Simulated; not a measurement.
# Ga2Pt2Cd2Sb2Te2I2, a composed functional: a self-consistent calculation at fixed positions

Program: an electronic-structure code (development build), plane waves with its own PAW datasets. The cell is a stack of two films. It was generated, and needn't be a real material.

## Input

Lengths are in Å, energies in eV and positions fractional. Keys for the starting density, mixing and convergence are left out.

```yaml
crystal:
  lattice:
    - [7.50394, 0.204182, -0.128865]
    - [-1.403687, -4.053182, 0.025378]
    - [-0.180061, -0.008073, 10.220631]
  atoms:
    - { symbol: Ga, position: [0.614504, 0.639411, 0.053507] }
    - { symbol: Ga, position: [0.166321, 0.852668, 0.1172] }
    - { symbol: Pt, position: [0.252539, 0.42641, 0.223771] }
    - { symbol: Pt, position: [0.844956, 0.725338, 0.280633] }
    - { symbol: Cd, position: [0.512069, 0.017925, 0.233469] }
    - { symbol: Cd, position: [0.848945, 0.20134, 0.057263] }
    - { symbol: Sb, position: [0.997321, 0.409299, 0.691299] }
    - { symbol: Sb, position: [0.515415, 0.104628, 0.665862] }
    - { symbol: Te, position: [0.294927, 0.54541, 0.551347] }
    - { symbol: Te, position: [0.205484, 0.038148, 0.846476] }
    - { symbol: I, position: [0.834059, 0.783271, 0.490426] }
    - { symbol: I, position: [0.650765, 0.692204, 0.860703] }
kpoints:
  mp_grid: { grid: [3, 5, 2], shift: [0.5, 0.0, 0.5] }
magnetization:
  spin_polarized: false
scf:
  occupations: { method: fermi_dirac }
  lower_state_search: "off"
hamiltonian:
  pseudopotentials: { kind: paw }
  xc: { exchange: pbe, correlation: lyp }
basis:
  ecutwfc: 420
```

## Result

- Free energy: -91008.0062 eV per cell, -7584.0005 eV per atom (its zero depends on the PAW datasets)
- Energy extrapolated to zero smearing: -91007.9051 eV per cell
- Valence electrons: 198
- k-points at the start of the run: 15
- Spin: not polarised

Electrons near each atom are the smooth valence density's integral over a sphere (radii in Å: Ga 1.40, Pt 1.40, Cd 1.40, Sb 1.40, Te 1.40, I 1.40). The spheres may overlap, only waves up to 11 Å⁻¹ are summed, and the values aren't ionic charges.

| Atom | Electrons |
|---|---|
| Ga 1 | 12.86 |
| Ga 2 | 12.13 |
| Pt 3 | 16.95 |
| Pt 4 | 17.24 |
| Cd 5 | 18.79 |
| Cd 6 | 18.83 |
| Sb 7 | 13.12 |
| Sb 8 | 13.15 |
| Te 9 | 14.27 |
| Te 10 | 14.12 |
| I 11 | 15.52 |
| I 12 | 15.60 |

Long-wave Fourier components of the smooth valence density, as its integral over the cell times exp(-iG·r), in electrons:

| h k l | d, Å | Re | Im |
|---|---|---|---|
| 0 0 1 | 10.216 | 16.8 | -18.2 |
| 1 0 0 | 7.021 | -2.84 | 10.6 |
| 1 0 -1 | 5.876 | -7.82 | 7.20 |
| 1 0 1 | 5.700 | 1.84 | 7.95 |
| 0 0 2 | 5.108 | -20.0 | -31.2 |
| 1 0 -2 | 4.196 | 22.3 | 18.3 |
| 1 -1 0 | 4.176 | 8.42 | 7.77 |
| 1 0 2 | 4.068 | 0.02 | 19.2 |
| 0 1 0 | 4.013 | 3.53 | 18.5 |
| 1 -1 -1 | 3.892 | 0.15 | 0.82 |
| 1 -1 1 | 3.840 | 4.78 | -0.59 |
| 0 1 1 | 3.736 | 24.8 | -11.8 |
| 0 1 -1 | 3.735 | 0.72 | -3.46 |
| 2 0 0 | 3.511 | -18.2 | 2.98 |

This state isn't known to be the ground state.
